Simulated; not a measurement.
# Mg2Fe4Pr4, PBE: a self-consistent calculation at fixed positions

Program: an electronic-structure code (development build), plane waves with its own PAW datasets. The cell is a known structure type with other elements put in, at an estimated volume. It was generated, and needn't be a real material.

## Input

Lengths are in Å, energies in eV and positions fractional. Keys for the starting density, mixing and convergence are left out.

```yaml
crystal:
  lattice:
    - [7.63285865, 0.0, 0.0]
    - [0.0, 7.63285865, 0.0]
    - [0.0, 0.0, 3.80912228]
  atoms:
    - { symbol: Mg, position: [0.0, 0.0, 0.0], spin: 0.0 }
    - { symbol: Mg, position: [0.5, 0.5, 0.0], spin: 0.0 }
    - { symbol: Fe, position: [0.36806, 0.86806, 0.0], spin: 4.0 }
    - { symbol: Fe, position: [0.13194, 0.36806, 0.0], spin: 4.0 }
    - { symbol: Fe, position: [0.63194, 0.13194, 0.0], spin: 4.0 }
    - { symbol: Fe, position: [0.86806, 0.63194, 0.0], spin: 4.0 }
    - { symbol: Pr, position: [0.16867, 0.66867, 0.5], spin: 2.0 }
    - { symbol: Pr, position: [0.33133, 0.16867, 0.5], spin: 2.0 }
    - { symbol: Pr, position: [0.83133, 0.33133, 0.5], spin: 2.0 }
    - { symbol: Pr, position: [0.66867, 0.83133, 0.5], spin: 2.0 }
kpoints:
  mp_grid: { grid: [3, 3, 5], shift: [0.0, 0.0, 0.0] }
magnetization:
  spin_polarized: true
scf:
  occupations: { method: fermi_dirac }
hamiltonian:
  pseudopotentials: { kind: paw }
  xc: pbe
basis:
  ecutwfc: 420
```

## Result

- Free energy: -49507.2125 eV per cell, -4950.7213 eV per atom (its zero depends on the PAW datasets)
- Energy extrapolated to zero smearing: -49506.7127 eV per cell
- Valence electrons: 136
- k-points at the start of the run: 23 (the crystal's symmetry wasn't imposed)
- Spin: collinear
- Total spin moment of the cell: about -2.1 μB

Electrons near each atom are the smooth valence density's integral over a sphere (radii in Å: Mg 1.40, Fe 1.40, Pr 1.40). The spheres may overlap, only waves up to 11 Å⁻¹ are summed, and the values aren't ionic charges. The spin moments are the program's own, from other spheres that don't overlap.

| Atom | Electrons | Spin moment, μB |
|---|---|---|
| Mg 1 | 8.97 | -0.07 |
| Mg 2 | 8.97 | -0.07 |
| Fe 3 | 15.46 | 2.24 |
| Fe 4 | 15.46 | 2.24 |
| Fe 5 | 15.46 | 2.24 |
| Fe 6 | 15.46 | 2.24 |
| Pr 7 | 10.53 | -2.17 |
| Pr 8 | 10.53 | -2.17 |
| Pr 9 | 10.53 | -2.16 |
| Pr 10 | 10.53 | -2.16 |

Long-wave Fourier components of the smooth valence density, as its integral over the cell times exp(-iG·r), in electrons:

| h k l | d, Å | Re | Im |
|---|---|---|---|
| 1 1 0 | 5.397 | -18.0 | 0.00 |
| 1 -1 0 | 5.397 | -18.0 | 0.00 |
| 0 2 0 | 3.816 | -4.46 | 0.00 |
| 2 0 0 | 3.816 | -4.46 | 0.00 |
| 0 0 1 | 3.809 | 37.4 | 0.00 |
| 1 2 0 | 3.413 | 16.2 | 0.00 |
| 1 -2 0 | 3.413 | -16.2 | 0.00 |
| 2 1 0 | 3.413 | -16.2 | 0.00 |
| 2 -1 0 | 3.413 | 16.2 | 0.00 |
| 1 1 1 | 3.112 | -1.15 | 0.00 |
| 1 1 -1 | 3.112 | -1.15 | 0.00 |
| 1 -1 1 | 3.112 | -1.15 | 0.00 |
| 1 -1 -1 | 3.112 | -1.15 | 0.00 |
| 2 2 0 | 2.699 | 19.0 | 0.00 |

This state isn't known to be the ground state. An open f shell has many self-consistent states, and a run often ends in a higher one.
